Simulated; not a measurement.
# Se10Ge2, revPBE: a self-consistent calculation at fixed positions

Program: an electronic-structure code (development build), plane waves with its own PAW datasets. The cell is a known structure type with other elements put in, at an estimated volume, with no exact symmetry. It was generated, and needn't be a real material.

## Input

Lengths are in Å, energies in eV and positions fractional. Keys for the starting density, mixing and convergence are left out.

```yaml
crystal:
  lattice:
    - [3.72057435, 6.5234101, 0.01932013]
    - [-3.51922519, 6.40716093, -0.2542986]
    - [0.29261554, -0.14508341, 8.03761792]
  atoms:
    - { symbol: Se, position: [0.357264, 0.333893, 0.542658] }
    - { symbol: Se, position: [0.682717, 0.647518, 0.031556] }
    - { symbol: Se, position: [0.331961, 0.328771, 0.961109] }
    - { symbol: Se, position: [0.691935, 0.660229, 0.458317] }
    - { symbol: Ge, position: [0.328368, 0.325423, 0.255724] }
    - { symbol: Ge, position: [0.651784, 0.65911, 0.731574] }
    - { symbol: Se, position: [0.147452, 0.160206, 0.244562] }
    - { symbol: Se, position: [0.851356, 0.308431, 0.734632] }
    - { symbol: Se, position: [0.68514, 0.162423, 0.247688] }
    - { symbol: Se, position: [0.847219, 0.826666, 0.747379] }
    - { symbol: Se, position: [0.165543, 0.681951, 0.25079] }
    - { symbol: Se, position: [0.300795, 0.862951, 0.759546] }
kpoints:
  mp_grid: { grid: [3, 3, 3], shift: [0.0, 0.0, 0.5] }
magnetization:
  spin_polarized: false
scf:
  occupations: { method: fermi_dirac, width: 0.1192 }
  lower_state_search: "off"
hamiltonian:
  pseudopotentials: { kind: paw }
  xc: revpbe
basis:
  ecutwfc: 420
```

## Result

- Free energy: -63322.9064 eV per cell, -5276.9089 eV per atom (its zero depends on the PAW datasets)
- Energy extrapolated to zero smearing: -63322.4743 eV per cell
- Valence electrons: 188
- k-points at the start of the run: 14
- Spin: not polarised

Electrons near each atom are the smooth valence density's integral over a sphere (radii in Å: Se 1.40, Ge 1.40). The spheres may overlap, only waves up to 11 Å⁻¹ are summed, and the values aren't ionic charges.

| Atom | Electrons |
|---|---|
| Se 1 | 14.75 |
| Se 2 | 14.67 |
| Se 3 | 14.71 |
| Se 4 | 14.85 |
| Ge 5 | 13.68 |
| Ge 6 | 13.73 |
| Se 7 | 14.84 |
| Se 8 | 14.90 |
| Se 9 | 14.78 |
| Se 10 | 14.73 |
| Se 11 | 14.85 |
| Se 12 | 14.85 |

Long-wave Fourier components of the smooth valence density, as its integral over the cell times exp(-iG·r), in electrons:

| h k l | d, Å | Re | Im |
|---|---|---|---|
| 0 0 1 | 8.017 | -1.82 | 0.60 |
| 1 1 0 | 6.459 | -20.4 | -1.50 |
| 1 0 0 | 6.396 | -17.9 | 0.91 |
| 0 1 0 | 6.215 | -22.8 | -3.13 |
| 1 1 -1 | 5.126 | -30.5 | -1.33 |
| 0 1 -1 | 5.122 | 31.5 | -1.19 |
| 1 0 1 | 5.120 | -27.1 | -5.12 |
| 1 1 1 | 4.939 | 29.5 | -1.53 |
| 1 0 -1 | 4.888 | 28.6 | -3.41 |
| 0 1 1 | 4.726 | -27.8 | 0.25 |
| 0 0 2 | 4.008 | -52.6 | -3.26 |
| 2 1 0 | 3.755 | 45.1 | -7.67 |
| 1 2 0 | 3.645 | 44.9 | -2.34 |
| 1 -1 0 | 3.611 | 45.4 | -8.24 |

This state isn't known to be the ground state.
